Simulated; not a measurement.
# Te4In2Br2, PBE: a self-consistent calculation at fixed positions

Program: an electronic-structure code (development build), plane waves with its own PAW datasets. The cell is a known structure type with other elements put in, then strained and with its atoms displaced. It was generated, and needn't be a real material.

## Input

Lengths are in Å, energies in eV and positions fractional. Keys for the starting density, mixing and convergence are left out.

```yaml
crystal:
  lattice:
    - [-0.070341, 6.680644, -0.07274]
    - [6.644883, -0.070341, 0.016587]
    - [3.271011, 3.37646, -6.549243]
  atoms:
    - { symbol: Te, position: [0.368723, 0.40013, 0.752174] }
    - { symbol: Te, position: [0.61658, 0.126884, 0.261186] }
    - { symbol: Te, position: [0.872163, 0.869515, 0.787278] }
    - { symbol: Te, position: [0.152195, 0.592784, 0.261293] }
    - { symbol: In, position: [0.513815, 0.4835, 0.997078] }
    - { symbol: In, position: [0.223615, 0.730927, 0.486813] }
    - { symbol: Br, position: [0.997034, 0.005513, 0.007084] }
    - { symbol: Br, position: [0.738133, 0.244317, 0.501323] }
kpoints:
  mp_grid: { grid: [3, 3, 3], shift: [0.5, 0.0, 0.0] }
magnetization:
  spin_polarized: false
scf:
  occupations: { method: fermi_dirac }
  lower_state_search: "off"
hamiltonian:
  pseudopotentials: { kind: paw }
  xc: pbe
basis:
  ecutwfc: 420
```

## Result

- Free energy: -44679.7812 eV per cell, -5584.9727 eV per atom (its zero depends on the PAW datasets)
- Energy extrapolated to zero smearing: -44679.6963 eV per cell
- Valence electrons: 104
- k-points at the start of the run: 14
- Spin: not polarised

Electrons near each atom are the smooth valence density's integral over a sphere (radii in Å: Te 1.40, In 1.40, Br 1.40). The spheres may overlap, only waves up to 11 Å⁻¹ are summed, and the values aren't ionic charges.

| Atom | Electrons |
|---|---|
| Te 1 | 14.07 |
| Te 2 | 14.03 |
| Te 3 | 14.02 |
| Te 4 | 14.17 |
| In 5 | 11.48 |
| In 6 | 11.47 |
| Br 7 | 6.05 |
| Br 8 | 6.04 |

Long-wave Fourier components of the smooth valence density, as its integral over the cell times exp(-iG·r), in electrons:

| h k l | d, Å | Re | Im |
|---|---|---|---|
| 0 0 1 | 6.520 | 1.49 | -1.25 |
| 1 0 1 | 5.997 | -7.07 | 10.2 |
| 0 1 0 | 5.931 | -10.1 | 3.74 |
| 0 1 1 | 5.909 | -5.07 | -4.67 |
| 1 0 0 | 5.892 | -6.03 | -6.52 |
| 1 -1 0 | 4.760 | 0.44 | 3.75 |
| 1 1 1 | 4.661 | 0.96 | -0.99 |
| 1 -1 1 | 3.880 | 31.7 | 43.3 |
| 1 1 2 | 3.813 | 16.5 | -39.4 |
| 1 -1 -1 | 3.811 | 28.6 | -45.2 |
| 1 1 0 | 3.771 | 25.3 | 47.3 |
| 1 0 2 | 3.680 | -2.91 | 1.39 |
| 0 1 -1 | 3.645 | 0.03 | -3.63 |
| 0 1 2 | 3.630 | -6.72 | 6.70 |

This state isn't known to be the ground state.
